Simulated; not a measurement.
# HoGa2, a composed functional: a self-consistent calculation at fixed positions

Program: an electronic-structure code (development build), plane waves with its own PAW datasets. The cell matches entry 1522686 of the Crystallography Open Database, at 1.025 times its volume per atom.

## Input

Lengths are in Å, energies in eV and positions fractional. Keys for the starting density, mixing and convergence are left out.

```yaml
crystal:
  lattice:
    - [4.2301558, 0.0, 0.0]
    - [-2.1150779, 3.66342585, 0.0]
    - [0.0, 0.0, 4.07184008]
  atoms:
    - { symbol: Ho, position: [0.0, 0.0, 0.0], spin: 4.0 }
    - { symbol: Ga, position: [0.3333, 0.6667, 0.5] }
    - { symbol: Ga, position: [0.6666, 0.3333, 0.5] }
kpoints:
  mp_grid: { grid: [3, 3, 3], shift: [0, 0, 0] }
magnetization:
  spin_polarized: true
scf:
  occupations: { method: fermi_dirac }
hamiltonian:
  pseudopotentials: { kind: paw }
  xc:
    exchange: pbe
    correlation: pbe
    exx: { coeff: 0.437, omega: 0.245 }
basis:
  ecutwfc: 420
```

## Result

The hybrid ran on the mesh above. Its free energy and density were then corrected to a 5×5×5 mesh, by adding the change that a PBE run showed between the two meshes.

- Free energy: -18890.8287 eV per cell, -6296.9429 eV per atom (its zero depends on the PAW datasets)
- Valence electrons: 47
- Spin: collinear
- Total spin moment of the cell: about 4.2 μB

Electrons near each atom are the smooth valence density's integral over a sphere (radii in Å: Ho 1.40, Ga 1.40). The spheres may overlap, only waves up to 11 Å⁻¹ are summed, and the values aren't ionic charges. The spin moments are the program's own, from other spheres that don't overlap.

| Atom | Electrons | Spin moment, μB |
|---|---|---|
| Ho 1 | 18.68 | 4.17 |
| Ga 2 | 12.26 | 0.02 |
| Ga 3 | 12.26 | 0.02 |

Long-wave Fourier components of the smooth valence density, as its integral over the cell times exp(-iG·r), in electrons:

| h k l | d, Å | Re | Im |
|---|---|---|---|
| 0 0 1 | 4.072 | -5.05 | 0.00 |
| 0 1 0 | 3.663 | 4.95 | 0.00 |
| 1 0 0 | 3.663 | 4.94 | 0.00 |
| 1 -1 0 | 3.663 | 4.94 | 0.00 |
| 0 1 1 | 2.723 | 21.0 | 0.00 |
| 0 1 -1 | 2.723 | 21.0 | 0.00 |
| 1 0 1 | 2.723 | 21.0 | 0.00 |
| 1 0 -1 | 2.723 | 21.0 | 0.00 |
| 1 -1 1 | 2.723 | 21.0 | 0.00 |
| 1 -1 -1 | 2.723 | 21.0 | 0.00 |
| 1 1 0 | 2.115 | 24.3 | 0.00 |
| 1 -2 0 | 2.115 | 24.3 | 0.00 |
| 2 -1 0 | 2.115 | 24.3 | 0.01 |
| 0 0 2 | 2.036 | 23.6 | 0.00 |

This state isn't known to be the ground state. An open f shell has many self-consistent states, and a run often ends in a higher one.
